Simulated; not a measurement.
# Se2Cl5O6, a composed functional: a self-consistent calculation at fixed positions

Program: an electronic-structure code (development build), plane waves with its own PAW datasets. The cell is a known structure type with other elements put in, then strained and with its atoms displaced. It was generated, and needn't be a real material.

## Input

Lengths are in Å, energies in eV and positions fractional. Keys for the starting density, mixing and convergence are left out.

```yaml
crystal:
  lattice:
    - [4.61783, 3.211332, -0.013132]
    - [4.621237, -3.216228, -0.000308]
    - [2.723068, 0.013238, -7.355077]
  atoms:
    - { symbol: Se, position: [0.837648, 0.832054, 0.740524] }
    - { symbol: Se, position: [0.152309, 0.139181, 0.275322] }
    - { symbol: Cl, position: [0.999757, 0.002841, 0.016411] }
    - { symbol: Cl, position: [0.412156, 0.448622, 0.828388] }
    - { symbol: Cl, position: [0.562867, 0.60128, 0.183925] }
    - { symbol: Cl, position: [0.301798, 0.28811, 0.628131] }
    - { symbol: Cl, position: [0.718445, 0.695282, 0.370157] }
    - { symbol: O, position: [0.70964, 0.104151, 0.853113] }
    - { symbol: O, position: [0.893938, 0.262103, 0.15283] }
    - { symbol: O, position: [0.271027, 0.885199, 0.147171] }
    - { symbol: O, position: [0.106747, 0.725782, 0.847472] }
    - { symbol: O, position: [0.363914, 0.348456, 0.134084] }
    - { symbol: O, position: [0.655856, 0.647099, 0.877569] }
kpoints:
  mp_grid: { grid: [4, 4, 3], shift: [0.0, 0.5, 0.5] }
magnetization:
  spin_polarized: false
scf:
  occupations: { method: fermi_dirac, width: 0.0537 }
  lower_state_search: "off"
hamiltonian:
  pseudopotentials: { kind: paw }
  xc: { exchange: { slater: 0.59, pbe: 0.41 }, correlation: pbe }
basis:
  ecutwfc: 420
```

## Result

- Free energy: -19345.7479 eV per cell, -1488.1345 eV per atom (its zero depends on the PAW datasets)
- Energy extrapolated to zero smearing: -19345.7212 eV per cell
- Valence electrons: 103
- k-points at the start of the run: 24
- Spin: not polarised

Electrons near each atom are the smooth valence density's integral over a sphere (radii in Å: Se 1.40, Cl 1.28, O 0.95). The spheres may overlap, only waves up to 11 Å⁻¹ are summed, and the values aren't ionic charges.

| Atom | Electrons |
|---|---|
| Se 1 | 16.35 |
| Se 2 | 15.75 |
| Cl 3 | 6.29 |
| Cl 4 | 6.14 |
| Cl 5 | 6.23 |
| Cl 6 | 6.06 |
| Cl 7 | 6.11 |
| O 8 | 5.56 |
| O 9 | 5.60 |
| O 10 | 5.65 |
| O 11 | 5.64 |
| O 12 | 5.48 |
| O 13 | 5.69 |

Long-wave Fourier components of the smooth valence density, as its integral over the cell times exp(-iG·r), in electrons:

| h k l | d, Å | Re | Im |
|---|---|---|---|
| 0 0 1 | 7.351 | 21.0 | -0.96 |
| 0 1 0 | 5.167 | 8.78 | 2.61 |
| 1 0 0 | 5.155 | 7.61 | 0.23 |
| 1 0 1 | 4.713 | -18.6 | -0.07 |
| 0 1 1 | 4.705 | -17.7 | -0.75 |
| 1 1 1 | 4.475 | -23.4 | -2.64 |
| 1 1 0 | 4.330 | -0.31 | -0.66 |
| 0 1 -1 | 3.871 | 19.8 | 3.83 |
| 1 0 -1 | 3.856 | 18.9 | 1.91 |
| 0 0 2 | 3.675 | -30.8 | 1.90 |
| 1 1 2 | 3.459 | 4.65 | -1.56 |
| 1 0 2 | 3.344 | -17.2 | 0.63 |
| 0 1 2 | 3.335 | -17.2 | -2.49 |
| 1 1 -1 | 3.266 | 48.7 | 4.85 |

This state isn't known to be the ground state.
